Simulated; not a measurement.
# Si2EuAu2, a composed functional: a self-consistent calculation at fixed positions

Program: an electronic-structure code (development build), plane waves with its own PAW datasets. The cell is a slab in vacuum. It was generated, and needn't be a real material.

## Input

Lengths are in Å, energies in eV and positions fractional. Keys for the starting density, mixing and convergence are left out.

```yaml
crystal:
  lattice:
    - [4.23922, 0.0, 0.0]
    - [-0.101366, 4.415868, 0.0]
    - [0.0, 0.0, 16.517138]
  atoms:
    - { symbol: Si, position: [0.415124, 0.421367, 0.046698] }
    - { symbol: Si, position: [0.948904, 0.879668, 0.212889] }
    - { symbol: Eu, position: [0.441668, 0.44879, 0.283238] }
    - { symbol: Au, position: [0.960265, 0.421718, 0.128768] }
    - { symbol: Au, position: [0.39565, 0.92578, 0.114059] }
kpoints:
  mp_grid: { grid: [4, 4, 1], shift: [0.0, 0.0, 0.0] }
magnetization:
  spin_polarized: true
scf:
  occupations: { method: fermi_dirac }
hamiltonian:
  pseudopotentials: { kind: paw }
  xc: { exchange: pbe, correlation: vwn5 }
basis:
  ecutwfc: 420
```

## Result

- Free energy: -36625.8466 eV per cell, -7325.1693 eV per atom (its zero depends on the PAW datasets)
- Energy extrapolated to zero smearing: -36625.7507 eV per cell
- Valence electrons: 63
- k-points at the start of the run: 10
- Spin: collinear
- Total spin moment of the cell: about 7.6 μB

Electrons near each atom are the smooth valence density's integral over a sphere (radii in Å: Si 1.40, Eu 1.40, Au 1.40). The spheres may overlap, only waves up to 11 Å⁻¹ are summed, and the values aren't ionic charges. The spin moments are the program's own, from other spheres that don't overlap.

| Atom | Electrons | Spin moment, μB |
|---|---|---|
| Si 1 | 3.37 | 0.05 |
| Si 2 | 3.34 | 0.04 |
| Eu 3 | 14.81 | 6.89 |
| Au 4 | 18.06 | 0.03 |
| Au 5 | 18.00 | 0.04 |

Long-wave Fourier components of the smooth valence density, as its integral over the cell times exp(-iG·r), in electrons:

| h k l | d, Å | Re | Im |
|---|---|---|---|
| 0 0 1 | 16.517 | 28.2 | -46.8 |
| 0 0 2 | 8.259 | -12.8 | -32.4 |
| 0 0 3 | 5.506 | -13.1 | -12.8 |
| 0 1 0 | 4.416 | -12.0 | -3.72 |
| 0 1 1 | 4.266 | -1.36 | 11.6 |
| 0 1 -1 | 4.266 | 5.25 | -10.8 |
| 1 0 0 | 4.238 | -8.55 | -10.1 |
| 0 0 4 | 4.129 | -18.0 | -11.9 |
| 1 0 1 | 4.105 | -5.00 | 2.85 |
| 1 0 -1 | 4.105 | 9.22 | -11.1 |
| 0 1 2 | 3.894 | 11.2 | -1.52 |
| 0 1 -2 | 3.894 | 8.80 | 6.89 |
| 1 0 2 | 3.771 | 1.37 | -5.48 |
| 1 0 -2 | 3.771 | 8.46 | 7.93 |

This state isn't known to be the ground state.
